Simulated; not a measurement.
# Cs5Al2F12, r2SCAN: a self-consistent calculation at fixed positions

Program: an electronic-structure code (development build), plane waves with its own PAW datasets. The cell is a crystal's, with a point defect. It was generated, and needn't be a real material.

## Input

Lengths are in Å, energies in eV and positions fractional. Keys for the starting density, mixing and convergence are left out.

```yaml
crystal:
  lattice:
    - [-4.600635, 9.281062, 4.653131]
    - [4.588353, 0.020436, 4.599977]
    - [4.643101, 4.678921, -0.034313]
  atoms:
    - { symbol: Cs, position: [0.377674, 0.120887, 0.753684] }
    - { symbol: Cs, position: [0.872981, 0.63207, 0.748546] }
    - { symbol: Cs, position: [0.122768, 0.371891, 0.24992] }
    - { symbol: Cs, position: [0.627917, 0.865469, 0.255285] }
    - { symbol: Cs, position: [0.501069, 0.504561, 0.98372] }
    - { symbol: Al, position: [0.253195, 0.752264, 0.492311] }
    - { symbol: Al, position: [0.749071, 0.253971, 0.504078] }
    - { symbol: F, position: [0.160302, 0.855761, 0.678064] }
    - { symbol: F, position: [0.64926, 0.333088, 0.705086] }
    - { symbol: F, position: [0.350035, 0.653467, 0.691129] }
    - { symbol: F, position: [0.84514, 0.158687, 0.6887] }
    - { symbol: F, position: [0.346423, 0.651082, 0.308233] }
    - { symbol: F, position: [0.843987, 0.148199, 0.309433] }
    - { symbol: F, position: [0.15375, 0.850808, 0.308981] }
    - { symbol: F, position: [0.653167, 0.338352, 0.30263] }
    - { symbol: F, position: [0.346052, 0.04921, 0.297009] }
    - { symbol: F, position: [0.842998, 0.536377, 0.31078] }
    - { symbol: F, position: [0.153368, 0.461332, 0.696239] }
    - { symbol: F, position: [0.650235, 0.960921, 0.694514] }
kpoints:
  mp_grid: { grid: [2, 3, 4], shift: [0.5, 0.5, 0.0] }
magnetization:
  spin_polarized: false
scf:
  occupations: { method: gaussian, width: 0.0207 }
  lower_state_search: "off"
hamiltonian:
  pseudopotentials: { kind: paw }
  xc: r2scan
basis:
  ecutwfc: 500
```

## Result

- Free energy: -39254.0999 eV per cell, -2066.0053 eV per atom (its zero depends on the PAW datasets)
- Energy extrapolated to zero smearing: -39254.0901 eV per cell
- Valence electrons: 135
- k-points at the start of the run: 12
- Spin: not polarised

Electrons near each atom are the smooth valence density's integral over a sphere (radii in Å: Cs 1.40, Al 1.40, F 0.96). The spheres may overlap, only waves up to 11 Å⁻¹ are summed, and the values aren't ionic charges.

| Atom | Electrons |
|---|---|
| Cs 1 | 6.67 |
| Cs 2 | 6.67 |
| Cs 3 | 6.67 |
| Cs 4 | 6.67 |
| Cs 5 | 6.73 |
| Al 6 | 5.08 |
| Al 7 | 5.13 |
| F 8 | 6.73 |
| F 9 | 6.79 |
| F 10 | 6.77 |
| F 11 | 6.75 |
| F 12 | 6.79 |
| F 13 | 6.71 |
| F 14 | 6.74 |
| F 15 | 6.75 |
| F 16 | 6.77 |
| F 17 | 6.76 |
| F 18 | 6.72 |
| F 19 | 6.77 |

Long-wave Fourier components of the smooth valence density, as its integral over the cell times exp(-iG·r), in electrons:

| h k l | d, Å | Re | Im |
|---|---|---|---|
| 1 0 0 | 10.707 | -8.93 | 0.30 |
| 1 0 1 | 5.632 | -7.18 | -1.18 |
| 0 1 1 | 5.570 | -6.83 | -1.10 |
| 0 1 0 | 5.563 | -5.14 | -0.73 |
| 0 0 1 | 5.397 | -24.9 | 0.42 |
| 2 0 0 | 5.353 | -25.0 | -0.17 |
| 1 1 1 | 5.343 | -25.1 | 0.23 |
| 1 -1 0 | 5.312 | -24.3 | 0.08 |
| 2 0 1 | 4.654 | 18.5 | 1.31 |
| 1 1 0 | 4.630 | 18.3 | -0.19 |
| 1 -1 -1 | 4.618 | 18.7 | 0.19 |
| 1 0 -1 | 4.280 | -5.47 | 1.47 |
| 2 1 1 | 4.254 | -4.69 | 0.35 |
| 2 -1 0 | 4.226 | -4.77 | -0.65 |

This state isn't known to be the ground state.
